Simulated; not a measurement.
# Ir2O4, PBE: a self-consistent calculation at fixed positions

Program: an electronic-structure code (development build), plane waves with its own PAW datasets. The cell matches entry 1538153 of the Crystallography Open Database, at 0.977 times its volume per atom.

## Input

Lengths are in Å, energies in eV and positions fractional. Keys for the starting density, mixing and convergence are left out.

```yaml
crystal:
  lattice:
    - [4.46373028, 0.0, 0.0]
    - [0.0, 4.46373028, 0.0]
    - [0.0, 0.0, 3.12133707]
  atoms:
    - { symbol: Ir, position: [0.0, 0.0, 0.0] }
    - { symbol: Ir, position: [0.5, 0.5, 0.5] }
    - { symbol: O, position: [0.311, 0.311, 0.0] }
    - { symbol: O, position: [0.189, 0.811, 0.5] }
    - { symbol: O, position: [0.689, 0.689, 0.0] }
    - { symbol: O, position: [0.811, 0.189, 0.5] }
kpoints:
  mp_grid: { grid: [4, 4, 6], shift: [0.5, 0.5, 0.5] }
magnetization:
  spin_polarized: true
scf:
  occupations: { method: cold, width: 0.062 }
hamiltonian:
  pseudopotentials: { kind: paw }
  xc: pbe
basis:
  ecutwfc: 420
```

## Result

- Free energy: -26135.0847 eV per cell, -4355.8475 eV per atom (its zero depends on the PAW datasets)
- Energy extrapolated to zero smearing: -26135.0838 eV per cell
- Valence electrons: 58
- k-points at the start of the run: 9
- Spin: collinear, with every site's spin moment under 0.01 μB

Electrons near each atom are the smooth valence density's integral over a sphere (radii in Å: Ir 1.40, O 0.95). The spheres may overlap, only waves up to 11 Å⁻¹ are summed, and the values aren't ionic charges.

| Atom | Electrons |
|---|---|
| Ir 1 | 16.75 |
| Ir 2 | 16.75 |
| O 3 | 5.81 |
| O 4 | 5.81 |
| O 5 | 5.81 |
| O 6 | 5.81 |

Long-wave Fourier components of the smooth valence density, as its integral over the cell times exp(-iG·r), in electrons:

| h k l | d, Å | Re | Im |
|---|---|---|---|
| 1 1 0 | 3.156 | 22.9 | 0.00 |
| 1 -1 0 | 3.156 | 22.9 | 0.00 |
| 0 1 1 | 2.558 | 10.7 | 0.00 |
| 0 1 -1 | 2.558 | 10.7 | 0.00 |
| 1 0 1 | 2.558 | 10.7 | 0.00 |
| 1 0 -1 | 2.558 | 10.7 | 0.00 |
| 0 2 0 | 2.232 | 3.92 | 0.00 |
| 2 0 0 | 2.232 | 3.92 | 0.00 |
| 1 1 1 | 2.219 | -11.7 | 0.00 |
| 1 1 -1 | 2.219 | -11.7 | 0.00 |
| 1 -1 1 | 2.219 | 11.7 | 0.00 |
| 1 -1 -1 | 2.219 | 11.7 | 0.00 |
| 1 2 0 | 1.996 | 7.77 | 0.00 |
| 1 -2 0 | 1.996 | -7.77 | 0.00 |

This state isn't known to be the ground state.
